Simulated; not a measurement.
# Pd4In4Eu4, a composed functional: a self-consistent calculation at fixed positions

Program: an electronic-structure code (development build), plane waves with its own PAW datasets. The cell is disordered. It was generated, and needn't be a real material.

## Input

Lengths are in Å, energies in eV and positions fractional. Keys for the starting density, mixing and convergence are left out.

```yaml
crystal:
  lattice:
    - [6.980288, -0.649212, 0.615634]
    - [0.003212, 7.415271, -0.870116]
    - [1.034782, 0.202751, 6.230159]
  atoms:
    - { symbol: Pd, position: [0.600126, 0.556691, 0.415445] }
    - { symbol: Pd, position: [0.522256, 0.369413, 0.990826] }
    - { symbol: Pd, position: [0.789267, 0.189205, 0.117565] }
    - { symbol: Pd, position: [0.818464, 0.356414, 0.618961] }
    - { symbol: In, position: [0.368751, 0.654378, 0.865993] }
    - { symbol: In, position: [0.021726, 0.953961, 0.221698] }
    - { symbol: In, position: [0.228887, 0.054087, 0.829032] }
    - { symbol: In, position: [0.454712, 0.964455, 0.107363] }
    - { symbol: Eu, position: [0.198678, 0.715603, 0.475593] }
    - { symbol: Eu, position: [0.636979, 0.961706, 0.569593] }
    - { symbol: Eu, position: [0.799118, 0.718088, 0.92086] }
    - { symbol: Eu, position: [0.251267, 0.264768, 0.429668] }
kpoints:
  mp_grid: { grid: [3, 3, 3], shift: [0.0, 0.0, 0.0] }
magnetization:
  spin_polarized: false
scf:
  occupations: { method: fermi_dirac }
  lower_state_search: "off"
hamiltonian:
  pseudopotentials: { kind: paw }
  xc:
    exchange: { pbe: { weight: 1.0, kappa: 0.972, mu: 0.1305 } }
    correlation: { pbe: { weight: 1.0, beta: 0.0313 } }
basis:
  ecutwfc: 420
```

## Result

- Free energy: -84570.6289 eV per cell, -7047.5524 eV per atom (its zero depends on the PAW datasets)
- Energy extrapolated to zero smearing: -84568.8649 eV per cell
- Valence electrons: 192
- k-points at the start of the run: 14
- Spin: not polarised

Electrons near each atom are the smooth valence density's integral over a sphere (radii in Å: Pd 1.40, In 1.40, Eu 1.40). The spheres may overlap, only waves up to 11 Å⁻¹ are summed, and the values aren't ionic charges.

| Atom | Electrons |
|---|---|
| Pd 1 | 17.10 |
| Pd 2 | 17.18 |
| Pd 3 | 17.09 |
| Pd 4 | 17.10 |
| In 5 | 11.57 |
| In 6 | 11.72 |
| In 7 | 11.61 |
| In 8 | 11.70 |
| Eu 9 | 14.80 |
| Eu 10 | 14.78 |
| Eu 11 | 14.76 |
| Eu 12 | 14.76 |

Long-wave Fourier components of the smooth valence density, as its integral over the cell times exp(-iG·r), in electrons:

| h k l | d, Å | Re | Im |
|---|---|---|---|
| 0 1 0 | 7.414 | 2.94 | -5.19 |
| 1 0 0 | 6.798 | -25.3 | 14.8 |
| 0 0 1 | 6.114 | -1.83 | -2.40 |
| 1 -1 0 | 5.234 | 3.49 | -10.3 |
| 1 0 1 | 5.208 | -10.6 | 6.15 |
| 0 1 -1 | 4.863 | 21.4 | 6.93 |
| 1 1 0 | 4.813 | 25.7 | -12.5 |
| 0 1 1 | 4.583 | 5.07 | -13.5 |
| 1 -1 1 | 4.514 | 9.81 | -23.4 |
| 1 0 -1 | 4.085 | -7.32 | 10.8 |
| 1 1 1 | 4.047 | 18.2 | -4.61 |
| 0 2 0 | 3.707 | -6.10 | 1.47 |
| 1 -1 -1 | 3.594 | 5.97 | -3.50 |
| 1 1 -1 | 3.563 | 0.27 | 21.0 |

This state isn't known to be the ground state.
